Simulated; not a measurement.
# CSiPH5, PBE: a self-consistent calculation at fixed positions

Program: an electronic-structure code (development build), plane waves with its own PAW datasets. The system is an isolated atom, molecule or cluster in a periodic box.

## Input

Lengths are in Å, energies in eV and positions fractional. Keys for the starting density, mixing and convergence are left out.

```yaml
crystal:
  lattice:
    - [13.668853, 0.0, 0.0]
    - [0.0, 12.208161, 0.0]
    - [0.0, 0.0, 11.801397]
  atoms:
    - { symbol: C, position: [0.506945056, 0.447767992, 0.552255659] }
    - { symbol: Si, position: [0.557941484, 0.549916687, 0.477163843] }
    - { symbol: P, position: [0.380465349, 0.411373664, 0.523503004] }
    - { symbol: H, position: [0.550373037, 0.400055245, 0.597141835] }
    - { symbol: H, position: [0.652180815, 0.568817529, 0.493800482] }
    - { symbol: H, position: [0.496699496, 0.610564661, 0.402858165] }
    - { symbol: H, position: [0.347819185, 0.515472525, 0.513819355] }
    - { symbol: H, position: [0.38005232, 0.389435339, 0.417145105] }
kpoints:
  mp_grid: { grid: [1, 1, 1], shift: [0.0, 0.0, 0.0] }
magnetization:
  spin_polarized: false
scf:
  occupations: { method: fermi_dirac }
  lower_state_search: "off"
hamiltonian:
  pseudopotentials: { kind: paw }
  xc: pbe
basis:
  ecutwfc: 420
```

## Result

- Free energy: -1718.7680 eV per cell, -214.8460 eV per atom (its zero depends on the PAW datasets)
- Energy extrapolated to zero smearing: -1718.7680 eV per cell
- Valence electrons: 18
- k-points at the start of the run: 1
- Spin: not polarised

Electrons near each atom are the smooth valence density's integral over a sphere (radii in Å: C 1.06, Si 1.40, P 1.39, H 0.66). The spheres may overlap, only waves up to 11 Å⁻¹ are summed, and the values aren't ionic charges.

| Atom | Electrons |
|---|---|
| C 1 | 4.36 |
| Si 2 | 4.38 |
| P 3 | 5.39 |
| H 4 | 1.00 |
| H 5 | 0.82 |
| H 6 | 0.75 |
| H 7 | 0.80 |
| H 8 | 0.86 |

Long-wave Fourier components of the smooth valence density, as its integral over the cell times exp(-iG·r), in electrons:

| h k l | d, Å | Re | Im |
|---|---|---|---|
| 1 0 0 | 13.669 | -14.6 | -2.25 |
| 0 1 0 | 12.208 | -15.3 | -2.78 |
| 0 0 1 | 11.801 | -16.3 | 1.09 |
| 1 1 0 | 9.105 | 10.0 | 3.75 |
| 1 -1 0 | 9.105 | 15.0 | -0.43 |
| 1 0 1 | 8.933 | 13.4 | 1.10 |
| 1 0 -1 | 8.933 | 13.0 | 3.00 |
| 0 1 1 | 8.485 | 15.2 | 1.48 |
| 0 1 -1 | 8.485 | 12.6 | 3.52 |
| 1 1 1 | 7.209 | -10.4 | -2.43 |
| 1 1 -1 | 7.209 | -7.65 | -4.41 |
| 1 -1 1 | 7.209 | -12.6 | 1.21 |
| 1 -1 -1 | 7.209 | -14.5 | -0.46 |
| 2 0 0 | 6.834 | 7.27 | 2.23 |

This state isn't known to be the ground state.
